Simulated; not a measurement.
# NaScSe2, PBE: a self-consistent calculation at fixed positions

Program: an electronic-structure code (development build), plane waves with its own PAW datasets. The cell is strained, with displaced atoms. It was generated, and needn't be a real material.

## Input

Lengths are in Å, energies in eV and positions fractional. Keys for the starting density, mixing and convergence are left out.

```yaml
crystal:
  lattice:
    - [1.87921, 3.302328, -0.060576]
    - [-1.919086, 3.325351, -0.017163]
    - [-0.063171, -2.288274, 6.805019]
  atoms:
    - { symbol: Na, position: [0.002815, 0.016507, 0.963944] }
    - { symbol: Sc, position: [0.560081, 0.504884, 0.507733] }
    - { symbol: Se, position: [0.2107, 0.244645, 0.706916] }
    - { symbol: Se, position: [0.751355, 0.811419, 0.262556] }
kpoints:
  mp_grid: { grid: [6, 6, 3], shift: [0.0, 0.0, 0.5] }
magnetization:
  spin_polarized: false
scf:
  occupations: { method: gaussian, width: 0.0409 }
  lower_state_search: "off"
hamiltonian:
  pseudopotentials: { kind: paw }
  xc: pbe
basis:
  ecutwfc: 420
```

## Result

- Free energy: -14565.9698 eV per cell, -3641.4924 eV per atom (its zero depends on the PAW datasets)
- Energy extrapolated to zero smearing: -14565.9698 eV per cell
- Valence electrons: 52
- k-points at the start of the run: 56
- Spin: not polarised

Electrons near each atom are the smooth valence density's integral over a sphere (radii in Å: Na 1.40, Sc 1.40, Se 1.40). The spheres may overlap, only waves up to 11 Å⁻¹ are summed, and the values aren't ionic charges.

| Atom | Electrons |
|---|---|
| Na 1 | 8.35 |
| Sc 2 | 9.71 |
| Se 3 | 15.35 |
| Se 4 | 15.13 |

Long-wave Fourier components of the smooth valence density, as its integral over the cell times exp(-iG·r), in electrons:

| h k l | d, Å | Re | Im |
|---|---|---|---|
| 0 0 1 | 6.776 | -6.60 | 1.75 |
| 0 0 2 | 3.388 | -8.62 | -1.83 |
| 1 1 -1 | 3.282 | -3.58 | 0.64 |
| 0 1 0 | 3.274 | 4.85 | -1.39 |
| 1 0 0 | 3.219 | 3.58 | 2.68 |
| 1 0 -1 | 3.148 | -9.79 | -4.34 |
| 0 1 -1 | 3.142 | -8.78 | 4.00 |
| 1 1 0 | 3.128 | -8.49 | -2.23 |
| 1 1 -2 | 2.806 | 31.4 | -10.5 |
| 0 1 1 | 2.786 | 31.5 | -1.21 |
| 1 0 1 | 2.716 | 30.4 | 3.13 |
| 1 0 -2 | 2.592 | 4.58 | -1.54 |
| 0 1 -2 | 2.558 | 2.39 | -4.62 |
| 1 1 1 | 2.539 | 10.8 | 3.40 |

This state isn't known to be the ground state.
